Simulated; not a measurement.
# ZrN, r2SCAN: a self-consistent calculation at fixed positions

Program: an electronic-structure code (development build), plane waves with its own PAW datasets. The cell is a known structure type with other elements put in, at an estimated volume. It was generated, and needn't be a real material.

## Input

Lengths are in Å, energies in eV and positions fractional. Keys for the starting density, mixing and convergence are left out.

```yaml
crystal:
  lattice:
    - [0.0, 2.205173, 2.205173]
    - [2.205173, 0.0, 2.205173]
    - [2.205173, 2.205173, 0.0]
  atoms:
    - { symbol: Zr, position: [0.0, 0.0, 0.0] }
    - { symbol: "N", position: [0.5, 0.5, 0.5] }
kpoints:
  mp_grid: { grid: [7, 7, 7], shift: [0.0, 0.0, 0.0] }
magnetization:
  spin_polarized: false
scf:
  occupations: { method: fermi_dirac }
  lower_state_search: "off"
hamiltonian:
  pseudopotentials: { kind: paw }
  xc: r2scan
basis:
  ecutwfc: 500
```

## Result

- Free energy: -4583.4153 eV per cell, -2291.7077 eV per atom (its zero depends on the PAW datasets)
- Energy extrapolated to zero smearing: -4583.4041 eV per cell
- Valence electrons: 17
- k-points at the start of the run: 20
- Spin: not polarised

Electrons near each atom are the smooth valence density's integral over a sphere (radii in Å: Zr 1.40, N 1.02). The spheres may overlap, only waves up to 11 Å⁻¹ are summed, and the values aren't ionic charges.

| Atom | Electrons |
|---|---|
| Zr 1 | 10.68 |
| N 2 | 5.18 |

Long-wave Fourier components of the smooth valence density, as its integral over the cell times exp(-iG·r), in electrons:

| h k l | d, Å | Re | Im |
|---|---|---|---|
| 0 0 1 | 2.546 | 1.82 | 0.00 |
| 0 1 0 | 2.546 | 1.82 | 0.00 |
| 1 0 0 | 2.546 | 1.82 | 0.00 |
| 1 1 1 | 2.546 | 1.82 | 0.00 |
| 0 1 1 | 2.205 | 6.33 | 0.00 |
| 1 0 1 | 2.205 | 6.33 | 0.00 |
| 1 1 0 | 2.205 | 6.33 | 0.00 |
| 0 1 -1 | 1.559 | 2.79 | 0.00 |
| 1 0 -1 | 1.559 | 2.79 | 0.00 |
| 1 1 2 | 1.559 | 2.79 | 0.00 |
| 1 2 1 | 1.559 | 2.79 | 0.00 |
| 1 -1 0 | 1.559 | 2.79 | 0.00 |
| 2 1 1 | 1.559 | 2.79 | 0.00 |
| 0 1 2 | 1.330 | 0.13 | 0.00 |

This state isn't known to be the ground state.
